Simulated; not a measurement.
# CuO2Ca2Br2, r2SCAN: a self-consistent calculation at fixed positions

Program: an electronic-structure code (development build), plane waves with its own PAW datasets. The cell matches entry 2002175 of the Crystallography Open Database, at 1.029 times its volume per atom.

## Input

Lengths are in Å, energies in eV and positions fractional. Keys for the starting density, mixing and convergence are left out.

```yaml
crystal:
  lattice:
    - [-1.95622578, 1.95622578, 8.71542757]
    - [1.95622578, -1.95622578, 8.71542757]
    - [1.95622578, 1.95622578, -8.71542757]
  atoms:
    - { symbol: Cu, position: [0.0, 0.0, 0.0] }
    - { symbol: O, position: [0.5, 0.0, 0.5] }
    - { symbol: O, position: [0.0, 0.5, 0.5] }
    - { symbol: Ca, position: [0.4097, 0.4097, 0.0] }
    - { symbol: Ca, position: [0.5903, 0.5903, 0.0] }
    - { symbol: Br, position: [0.1707, 0.1707, 0.0] }
    - { symbol: Br, position: [0.8293, 0.8293, 0.0] }
kpoints:
  mp_grid: { grid: [5, 5, 6], shift: [0.0, 0.0, 0.5] }
magnetization:
  spin_polarized: true
scf:
  occupations: { method: fermi_dirac }
hamiltonian:
  pseudopotentials: { kind: paw }
  xc: r2scan
basis:
  ecutwfc: 500
```

## Result

- Free energy: -17007.3050 eV per cell, -2429.6150 eV per atom (its zero depends on the PAW datasets)
- Energy extrapolated to zero smearing: -17007.2903 eV per cell
- Valence electrons: 65
- k-points at the start of the run: 45
- Spin: collinear, with every site's spin moment under 0.01 μB

Electrons near each atom are the smooth valence density's integral over a sphere (radii in Å: Cu 1.40, O 0.95, Ca 1.40, Br 1.40). The spheres may overlap, only waves up to 11 Å⁻¹ are summed, and the values aren't ionic charges.

| Atom | Electrons |
|---|---|
| Cu 1 | 19.07 |
| O 2 | 5.70 |
| O 3 | 5.70 |
| Ca 4 | 8.42 |
| Ca 5 | 8.42 |
| Br 6 | 6.12 |
| Br 7 | 6.12 |

Long-wave Fourier components of the smooth valence density, as its integral over the cell times exp(-iG·r), in electrons:

| h k l | d, Å | Re | Im |
|---|---|---|---|
| 1 1 -1 | 8.715 | 30.7 | 0.00 |
| 2 2 -2 | 4.358 | 14.2 | 0.00 |
| 0 1 0 | 3.817 | 8.59 | 0.00 |
| 0 1 -1 | 3.817 | 8.59 | 0.00 |
| 1 0 0 | 3.817 | 8.59 | 0.00 |
| 1 0 -1 | 3.817 | 8.59 | 0.00 |
| 1 2 -2 | 3.245 | 9.78 | 0.00 |
| 1 2 -1 | 3.245 | 9.78 | 0.00 |
| 2 1 -2 | 3.245 | 9.78 | 0.00 |
| 2 1 -1 | 3.245 | 9.78 | 0.00 |
| 3 3 -3 | 2.905 | 17.8 | 0.00 |
| 0 0 1 | 2.767 | 20.6 | 0.00 |
| 1 -1 0 | 2.767 | 20.6 | 0.00 |
| 0 2 -1 | 2.637 | 7.29 | 0.00 |

This state isn't known to be the ground state.
